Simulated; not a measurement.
# Fe2Li2As2, r2SCAN: a self-consistent calculation at fixed positions

Program: an electronic-structure code (development build), plane waves with its own PAW datasets. The cell matches entry 9008326 of the Crystallography Open Database, at 0.963 times its volume per atom.

## Input

Lengths are in Å, energies in eV and positions fractional. Keys for the starting density, mixing and convergence are left out.

```yaml
crystal:
  lattice:
    - [3.72881983, 0.0, 0.0]
    - [0.0, 3.72881983, 0.0]
    - [0.0, 0.0, 6.26967084]
  atoms:
    - { symbol: Fe, position: [0.0, 0.0, 0.0] }
    - { symbol: Fe, position: [0.5, 0.5, 0.0] }
    - { symbol: Li, position: [0.5, 0.0, 0.76] }
    - { symbol: Li, position: [0.0, 0.5, 0.24] }
    - { symbol: As, position: [0.5, 0.0, 0.24] }
    - { symbol: As, position: [0.0, 0.5, 0.76] }
kpoints:
  mp_grid: { grid: [5, 5, 3], shift: [0.0, 0.0, 0.0] }
magnetization:
  spin_polarized: false
scf:
  occupations: { method: fermi_dirac }
  lower_state_search: "off"
hamiltonian:
  pseudopotentials: { kind: paw }
  xc: r2scan
basis:
  ecutwfc: 500
```

## Result

- Free energy: -19111.9477 eV per cell, -3185.3246 eV per atom (its zero depends on the PAW datasets)
- Energy extrapolated to zero smearing: -19111.8806 eV per cell
- Valence electrons: 68
- k-points at the start of the run: 12
- Spin: not polarised

Electrons near each atom are the smooth valence density's integral over a sphere (radii in Å: Fe 1.40, Li 1.40, As 1.40). The spheres may overlap, only waves up to 11 Å⁻¹ are summed, and the values aren't ionic charges.

| Atom | Electrons |
|---|---|
| Fe 1 | 16.18 |
| Fe 2 | 16.18 |
| Li 3 | 3.25 |
| Li 4 | 3.25 |
| As 5 | 14.36 |
| As 6 | 14.36 |

Long-wave Fourier components of the smooth valence density, as its integral over the cell times exp(-iG·r), in electrons:

| h k l | d, Å | Re | Im |
|---|---|---|---|
| 0 0 1 | 6.270 | 31.5 | 0.00 |
| 0 1 1 | 3.205 | 0.00 | -17.1 |
| 0 1 -1 | 3.205 | 0.00 | 17.1 |
| 1 0 1 | 3.205 | 0.00 | 17.1 |
| 1 0 -1 | 3.205 | 0.00 | -17.1 |
| 0 0 2 | 3.135 | -0.77 | 0.00 |
| 1 1 0 | 2.637 | -0.65 | 0.00 |
| 1 -1 0 | 2.637 | -0.65 | 0.00 |
| 1 1 1 | 2.430 | 18.6 | 0.00 |
| 1 1 -1 | 2.430 | 18.6 | 0.00 |
| 1 -1 1 | 2.430 | 18.6 | 0.00 |
| 1 -1 -1 | 2.430 | 18.6 | 0.00 |
| 0 1 2 | 2.400 | 0.00 | -1.60 |
| 0 1 -2 | 2.400 | 0.00 | 1.60 |

This state isn't known to be the ground state.
